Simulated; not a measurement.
# Th2Mg4, PBEsol: a self-consistent calculation at fixed positions

Program: an electronic-structure code (development build), plane waves with its own PAW datasets. The cell is strained, with displaced atoms. It was generated, and needn't be a real material.

## Input

Lengths are in Å, energies in eV and positions fractional. Keys for the starting density, mixing and convergence are left out.

```yaml
crystal:
  lattice:
    - [0.066153, 4.277851, 4.267712]
    - [4.358407, 0.021147, 4.312719]
    - [4.404623, 4.369074, -0.025069]
  atoms:
    - { symbol: Th, position: [0.008451, 0.99502, 0.012351] }
    - { symbol: Th, position: [0.246754, 0.242085, 0.259918] }
    - { symbol: Mg, position: [0.617997, 0.624627, 0.623966] }
    - { symbol: Mg, position: [0.126289, 0.624361, 0.623438] }
    - { symbol: Mg, position: [0.631832, 0.63832, 0.117227] }
    - { symbol: Mg, position: [0.619885, 0.129818, 0.635988] }
kpoints:
  mp_grid: { grid: [4, 4, 4], shift: [0.0, 0.0, 0.0] }
magnetization:
  spin_polarized: false
scf:
  occupations: { method: fermi_dirac, width: 0.0346 }
  lower_state_search: "off"
hamiltonian:
  pseudopotentials: { kind: paw }
  xc: pbesol
basis:
  ecutwfc: 420
```

## Result

- Free energy: -33760.1152 eV per cell, -5626.6859 eV per atom (its zero depends on the PAW datasets)
- Energy extrapolated to zero smearing: -33760.1084 eV per cell
- Valence electrons: 64
- k-points at the start of the run: 36
- Spin: not polarised

Electrons near each atom are the smooth valence density's integral over a sphere (radii in Å: Th 1.40, Mg 1.40). The spheres may overlap, only waves up to 11 Å⁻¹ are summed, and the values aren't ionic charges.

| Atom | Electrons |
|---|---|
| Th 1 | 8.47 |
| Th 2 | 8.47 |
| Mg 3 | 8.96 |
| Mg 4 | 8.95 |
| Mg 5 | 8.96 |
| Mg 6 | 8.96 |

Long-wave Fourier components of the smooth valence density, as its integral over the cell times exp(-iG·r), in electrons:

| h k l | d, Å | Re | Im |
|---|---|---|---|
| 0 0 1 | 5.052 | -4.30 | 4.44 |
| 1 1 1 | 5.013 | -5.70 | -4.03 |
| 0 1 0 | 4.981 | -3.78 | 4.99 |
| 1 0 0 | 4.912 | -4.61 | 3.85 |
| 0 1 1 | 4.347 | 1.29 | -0.28 |
| 1 0 1 | 4.311 | 0.00 | -0.59 |
| 1 1 0 | 4.302 | -0.63 | -0.55 |
| 1 1 2 | 3.102 | 7.75 | -1.99 |
| 0 1 -1 | 3.071 | 7.73 | 1.45 |
| 1 2 1 | 3.066 | 7.61 | -0.82 |
| 1 0 -1 | 3.050 | 7.58 | 2.18 |
| 1 -1 0 | 3.022 | 7.44 | -0.20 |
| 2 1 1 | 3.021 | 7.37 | -2.24 |
| 0 1 2 | 2.636 | 11.4 | 13.0 |

This state isn't known to be the ground state.
